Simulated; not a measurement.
# OH2, a composed functional: a self-consistent calculation at fixed positions

Program: an electronic-structure code (development build), plane waves with its own PAW datasets. The system is an isolated atom, molecule or cluster in a periodic box.

## Input

Lengths are in Å, energies in eV and positions fractional. Keys for the starting density, mixing and convergence are left out.

```yaml
crystal:
  lattice:
    - [9.63938, 0.0, 0.0]
    - [0.0, 9.93887, 0.0]
    - [0.0, 0.0, 10.776556]
  atoms:
    - { symbol: O, position: [0.461790861, 0.463983472, 0.507327721], spin: 1.0 }
    - { symbol: H, position: [0.477052777, 0.536016528, 0.441245883] }
    - { symbol: H, position: [0.538209139, 0.495333715, 0.558754117] }
kpoints:
  mp_grid: { grid: [1, 1, 1], shift: [0.0, 0.0, 0.0] }
magnetization:
  spin_polarized: true
scf:
  occupations: { method: fermi_dirac }
hamiltonian:
  pseudopotentials: { kind: paw }
  xc: { exchange: { b88: 0.33, rpbe: 0.67 }, correlation: lda }
basis:
  ecutwfc: 420
total_charge: 1
```

## Result

- Free energy: -599.1155 eV per cell, -199.7052 eV per atom (its zero depends on the PAW datasets)
- Energy extrapolated to zero smearing: -599.1155 eV per cell
- Valence electrons: 7
- k-points at the start of the run: 1
- Spin: collinear
- Total spin moment of the cell: about 1.0 μB

Electrons near each atom are the smooth valence density's integral over a sphere (radii in Å: O 0.95, H 0.66). The spheres may overlap, only waves up to 11 Å⁻¹ are summed, and the values aren't ionic charges. The spin moments are the program's own, from other spheres that don't overlap.

| Atom | Electrons | Spin moment, μB |
|---|---|---|
| O 1 | 5.55 | 0.35 |
| H 2 | 0.88 | -0.01 |
| H 3 | 1.00 | -0.01 |

Long-wave Fourier components of the smooth valence density, as its integral over the cell times exp(-iG·r), in electrons:

| h k l | d, Å | Re | Im |
|---|---|---|---|
| 0 0 1 | 10.777 | -6.76 | 0.27 |
| 0 1 0 | 9.939 | -6.64 | -1.18 |
| 1 0 0 | 9.639 | -6.60 | -1.31 |
| 0 1 1 | 7.306 | 6.51 | 0.90 |
| 0 1 -1 | 7.306 | 6.30 | 1.41 |
| 1 0 1 | 7.185 | 6.36 | 1.03 |
| 1 0 -1 | 7.185 | 6.38 | 1.53 |
| 1 1 0 | 6.920 | 5.97 | 2.34 |
| 1 -1 0 | 6.920 | 6.55 | 0.13 |
| 1 1 1 | 5.823 | -5.85 | -2.06 |
| 1 1 -1 | 5.823 | -5.67 | -2.50 |
| 1 -1 1 | 5.823 | -6.21 | 0.14 |
| 1 -1 -1 | 5.823 | -6.45 | -0.38 |
| 0 0 2 | 5.388 | 6.08 | -0.49 |

This state isn't known to be the ground state.
